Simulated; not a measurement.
# RuAl, a composed functional: a self-consistent calculation at fixed positions

Program: an electronic-structure code (development build), plane waves with its own PAW datasets. The cell matches entry 1527371 of the Crystallography Open Database, at 0.974 times its volume per atom.

## Input

Lengths are in Å, energies in eV and positions fractional. Keys for the starting density, mixing and convergence are left out.

```yaml
crystal:
  lattice:
    - [2.965293, 0.0, 0.0]
    - [0.0, 2.965293, 0.0]
    - [0.0, 0.0, 2.965293]
  atoms:
    - { symbol: Ru, position: [0.5, 0.5, 0.5] }
    - { symbol: Al, position: [0.0, 0.0, 0.0] }
kpoints:
  mp_grid: { grid: [6, 6, 6], shift: [0.0, 0.0, 0.0] }
magnetization:
  spin_polarized: false
scf:
  occupations: { method: fermi_dirac, width: 0.0288 }
  lower_state_search: "off"
hamiltonian:
  pseudopotentials: { kind: paw }
  xc:
    exchange: { pbe: { weight: 1.0, kappa: 0.488, mu: 0.1449 } }
    correlation: { pbe: { weight: 1.0, beta: 0.0723 } }
basis:
  ecutwfc: 420
```

## Result

- Free energy: -6343.7585 eV per cell, -3171.8792 eV per atom (its zero depends on the PAW datasets)
- Energy extrapolated to zero smearing: -6343.7551 eV per cell
- Valence electrons: 19
- k-points at the start of the run: 20
- Spin: not polarised

Electrons near each atom are the smooth valence density's integral over a sphere (radii in Å: Ru 1.40, Al 1.40). The spheres may overlap, only waves up to 11 Å⁻¹ are summed, and the values aren't ionic charges.

| Atom | Electrons |
|---|---|
| Ru 1 | 15.45 |
| Al 2 | 2.76 |

Long-wave Fourier components of the smooth valence density, as its integral over the cell times exp(-iG·r), in electrons:

| h k l | d, Å | Re | Im |
|---|---|---|---|
| 0 0 1 | 2.965 | -9.06 | 0.00 |
| 0 1 0 | 2.965 | -9.06 | 0.00 |
| 1 0 0 | 2.965 | -9.06 | 0.00 |
| 0 1 1 | 2.097 | 6.09 | 0.00 |
| 0 1 -1 | 2.097 | 6.09 | 0.00 |
| 1 0 1 | 2.097 | 6.09 | 0.00 |
| 1 0 -1 | 2.097 | 6.09 | 0.00 |
| 1 1 0 | 2.097 | 6.09 | 0.00 |
| 1 -1 0 | 2.097 | 6.09 | 0.00 |
| 1 1 1 | 1.712 | -4.44 | 0.00 |
| 1 1 -1 | 1.712 | -4.44 | 0.00 |
| 1 -1 1 | 1.712 | -4.44 | 0.00 |
| 1 -1 -1 | 1.712 | -4.44 | 0.00 |
| 0 0 2 | 1.483 | 2.85 | 0.00 |

This state isn't known to be the ground state.
